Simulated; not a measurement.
# Cd3NbEuHg2, PBE: a self-consistent calculation at fixed positions

Program: an electronic-structure code (development build), plane waves with its own PAW datasets. The cell is a stack of two films. It was generated, and needn't be a real material.

## Input

Lengths are in Å, energies in eV and positions fractional. Keys for the starting density, mixing and convergence are left out.

```yaml
crystal:
  lattice:
    - [4.249424, -0.096845, 0.002312]
    - [0.112314, -4.588289, -0.116167]
    - [0.005443, 0.23582, 9.546814]
  atoms:
    - { symbol: Cd, position: [0.73196, 0.912824, 0.341166] }
    - { symbol: Cd, position: [0.231839, 0.77885, 0.098721] }
    - { symbol: Cd, position: [0.296255, 0.423629, 0.337098] }
    - { symbol: Nb, position: [0.758422, 0.327117, 0.154882] }
    - { symbol: Eu, position: [0.088938, 0.563282, 0.740248] }
    - { symbol: Hg, position: [0.514306, 0.135315, 0.86549] }
    - { symbol: Hg, position: [0.511684, 0.052795, 0.585689] }
kpoints:
  mp_grid: { grid: [4, 4, 2], shift: [0.5, 0.5, 0.5] }
magnetization:
  spin_polarized: false
scf:
  occupations: { method: fermi_dirac }
  lower_state_search: "off"
hamiltonian:
  pseudopotentials: { kind: paw }
  xc: pbe
basis:
  ecutwfc: 420
```

## Result

- Free energy: -65700.0952 eV per cell, -9385.7279 eV per atom (its zero depends on the PAW datasets)
- Energy extrapolated to zero smearing: -65699.5564 eV per cell
- Valence electrons: 130
- k-points at the start of the run: 16
- Spin: not polarised

Electrons near each atom are the smooth valence density's integral over a sphere (radii in Å: Cd 1.40, Nb 1.40, Eu 1.40, Hg 1.40). The spheres may overlap, only waves up to 11 Å⁻¹ are summed, and the values aren't ionic charges.

| Atom | Electrons |
|---|---|
| Cd 1 | 18.93 |
| Cd 2 | 18.74 |
| Cd 3 | 18.87 |
| Nb 4 | 11.16 |
| Eu 5 | 14.69 |
| Hg 6 | 18.66 |
| Hg 7 | 18.70 |

Long-wave Fourier components of the smooth valence density, as its integral over the cell times exp(-iG·r), in electrons:

| h k l | d, Å | Re | Im |
|---|---|---|---|
| 0 0 1 | 9.538 | -2.59 | -13.8 |
| 0 0 2 | 4.769 | -19.9 | 5.54 |
| 0 1 0 | 4.580 | 12.1 | -3.63 |
| 1 0 0 | 4.246 | -24.9 | -10.3 |
| 0 1 -1 | 4.212 | -15.1 | -2.41 |
| 0 1 1 | 4.051 | 4.72 | 10.3 |
| 1 0 1 | 3.883 | 10.3 | -13.1 |
| 1 0 -1 | 3.875 | 4.26 | -3.08 |
| 0 1 -2 | 3.389 | 4.55 | 2.79 |
| 0 1 2 | 3.224 | 30.0 | 1.47 |
| 1 1 0 | 3.190 | -16.7 | 44.2 |
| 0 0 3 | 3.179 | 8.45 | -7.36 |
| 1 0 2 | 3.176 | -18.5 | -10.4 |
| 1 0 -2 | 3.167 | -1.92 | 8.26 |

This state isn't known to be the ground state.
